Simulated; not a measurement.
# Zn6C4, r2SCAN: a self-consistent calculation at fixed positions

Program: an electronic-structure code (development build), plane waves with its own PAW datasets. The cell is a known structure type with other elements put in, at an estimated volume. It was generated, and needn't be a real material.

## Input

Lengths are in Å, energies in eV and positions fractional. Keys for the starting density, mixing and convergence are left out.

```yaml
crystal:
  lattice:
    - [5.076945, 0.0, 0.0]
    - [0.0, 5.076945, 0.0]
    - [0.0, 0.0, 5.076945]
  atoms:
    - { symbol: Zn, position: [0.0, 0.5, 0.5] }
    - { symbol: Zn, position: [0.0, 0.5, 0.0] }
    - { symbol: Zn, position: [0.5, 0.0, 0.5] }
    - { symbol: Zn, position: [0.0, 0.0, 0.5] }
    - { symbol: Zn, position: [0.5, 0.0, 0.0] }
    - { symbol: Zn, position: [0.5, 0.5, 0.0] }
    - { symbol: C, position: [0.25, 0.25, 0.25] }
    - { symbol: C, position: [0.25, 0.75, 0.75] }
    - { symbol: C, position: [0.75, 0.75, 0.25] }
    - { symbol: C, position: [0.75, 0.25, 0.75] }
kpoints:
  mp_grid: { grid: [4, 4, 4], shift: [0.0, 0.0, 0.0] }
magnetization:
  spin_polarized: false
scf:
  occupations: { method: cold, width: 0.0172 }
  lower_state_search: "off"
hamiltonian:
  pseudopotentials: { kind: paw }
  xc: r2scan
basis:
  ecutwfc: 500
```

## Result

- Free energy: -20949.7804 eV per cell, -2094.9780 eV per atom (its zero depends on the PAW datasets)
- Energy extrapolated to zero smearing: -20949.7802 eV per cell
- Valence electrons: 88
- k-points at the start of the run: 10
- Spin: not polarised

Electrons near each atom are the smooth valence density's integral over a sphere (radii in Å: Zn 1.40, C 1.06). The spheres may overlap, only waves up to 11 Å⁻¹ are summed, and the values aren't ionic charges.

| Atom | Electrons |
|---|---|
| Zn 1 | 11.60 |
| Zn 2 | 11.60 |
| Zn 3 | 11.60 |
| Zn 4 | 11.60 |
| Zn 5 | 11.60 |
| Zn 6 | 11.60 |
| C 7 | 3.58 |
| C 8 | 3.58 |
| C 9 | 3.58 |
| C 10 | 3.58 |

Long-wave Fourier components of the smooth valence density, as its integral over the cell times exp(-iG·r), in electrons:

| h k l | d, Å | Re | Im |
|---|---|---|---|
| 0 1 1 | 3.590 | -18.3 | 0.00 |
| 0 1 -1 | 3.590 | -18.3 | 0.00 |
| 1 0 1 | 3.590 | -18.3 | 0.00 |
| 1 0 -1 | 3.590 | -18.3 | 0.00 |
| 1 1 0 | 3.590 | -18.3 | 0.00 |
| 1 -1 0 | 3.590 | -18.3 | 0.00 |
| 1 1 1 | 2.931 | 0.00 | 9.18 |
| 1 1 -1 | 2.931 | 0.00 | -9.18 |
| 1 -1 1 | 2.931 | 0.00 | -9.18 |
| 1 -1 -1 | 2.931 | 0.00 | 9.18 |
| 0 0 2 | 2.538 | 38.4 | 0.00 |
| 0 2 0 | 2.538 | 38.4 | 0.00 |
| 2 0 0 | 2.538 | 38.4 | 0.00 |
| 1 1 2 | 2.073 | -13.0 | 0.00 |

This state isn't known to be the ground state.
